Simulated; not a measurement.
# PdHgCl6Cs2, a composed functional: a self-consistent calculation at fixed positions

Program: an electronic-structure code (development build), plane waves with its own PAW datasets. The cell is strained, with displaced atoms. It was generated, and needn't be a real material.

## Input

Lengths are in Å, energies in eV and positions fractional. Keys for the starting density, mixing and convergence are left out.

```yaml
crystal:
  lattice:
    - [-0.062255, 7.270429, -0.001075]
    - [7.40813, -0.062255, 0.007054]
    - [3.667777, 3.604873, -5.374395]
  atoms:
    - { symbol: Pd, position: [0.990437, 0.974332, 0.018144] }
    - { symbol: Hg, position: [0.508566, 0.474956, 0.037247] }
    - { symbol: Cl, position: [0.306187, 0.296429, 0.387129] }
    - { symbol: Cl, position: [0.710966, 0.68957, 0.618584] }
    - { symbol: Cs, position: [0.771015, 0.263413, 0.487154] }
    - { symbol: Cs, position: [0.223859, 0.758446, 0.504905] }
    - { symbol: Cl, position: [0.24933, 0.236661, 0.976147] }
    - { symbol: Cl, position: [0.226529, 0.754864, 0.03711] }
    - { symbol: Cl, position: [0.800104, 0.770168, 0.995742] }
    - { symbol: Cl, position: [0.768098, 0.248742, 0.948602] }
kpoints:
  mp_grid: { grid: [3, 3, 4], shift: [0.0, 0.5, 0.5] }
magnetization:
  spin_polarized: false
scf:
  occupations: { method: fermi_dirac }
  lower_state_search: "off"
hamiltonian:
  pseudopotentials: { kind: paw }
  xc:
    exchange: { pbe: { weight: 1.0, kappa: 0.784, mu: 0.1646 } }
    correlation: lda
basis:
  ecutwfc: 420
```

## Result

- Free energy: -38680.4511 eV per cell, -3868.0451 eV per atom (its zero depends on the PAW datasets)
- Energy extrapolated to zero smearing: -38680.4496 eV per cell
- Valence electrons: 98
- k-points at the start of the run: 18
- Spin: not polarised

Electrons near each atom are the smooth valence density's integral over a sphere (radii in Å: Pd 1.40, Hg 1.40, Cl 1.28, Cs 1.40). The spheres may overlap, only waves up to 11 Å⁻¹ are summed, and the values aren't ionic charges.

| Atom | Electrons |
|---|---|
| Pd 1 | 17.28 |
| Hg 2 | 19.31 |
| Cl 3 | 6.97 |
| Cl 4 | 6.33 |
| Cs 5 | 6.70 |
| Cs 6 | 6.70 |
| Cl 7 | 6.23 |
| Cl 8 | 6.23 |
| Cl 9 | 6.38 |
| Cl 10 | 6.24 |

Long-wave Fourier components of the smooth valence density, as its integral over the cell times exp(-iG·r), in electrons:

| h k l | d, Å | Re | Im |
|---|---|---|---|
| 0 1 0 | 6.106 | -4.14 | -0.38 |
| 0 1 1 | 6.095 | -1.02 | 2.17 |
| 1 0 1 | 6.024 | -6.07 | 4.02 |
| 1 0 0 | 6.022 | 0.38 | 1.82 |
| 0 0 1 | 5.377 | 33.4 | -4.28 |
| 1 -1 0 | 5.233 | 30.9 | -8.97 |
| 1 1 1 | 5.145 | 31.4 | 0.97 |
| 1 -1 1 | 3.753 | 28.1 | -8.46 |
| 1 -1 -1 | 3.747 | 29.8 | -0.27 |
| 1 1 0 | 3.720 | 28.8 | 5.65 |
| 1 1 2 | 3.715 | 28.8 | -4.17 |
| 0 2 1 | 3.704 | 27.4 | 2.98 |
| 2 0 1 | 3.635 | 26.4 | -4.21 |
| 0 1 -1 | 3.229 | 5.27 | -1.33 |

This state isn't known to be the ground state.
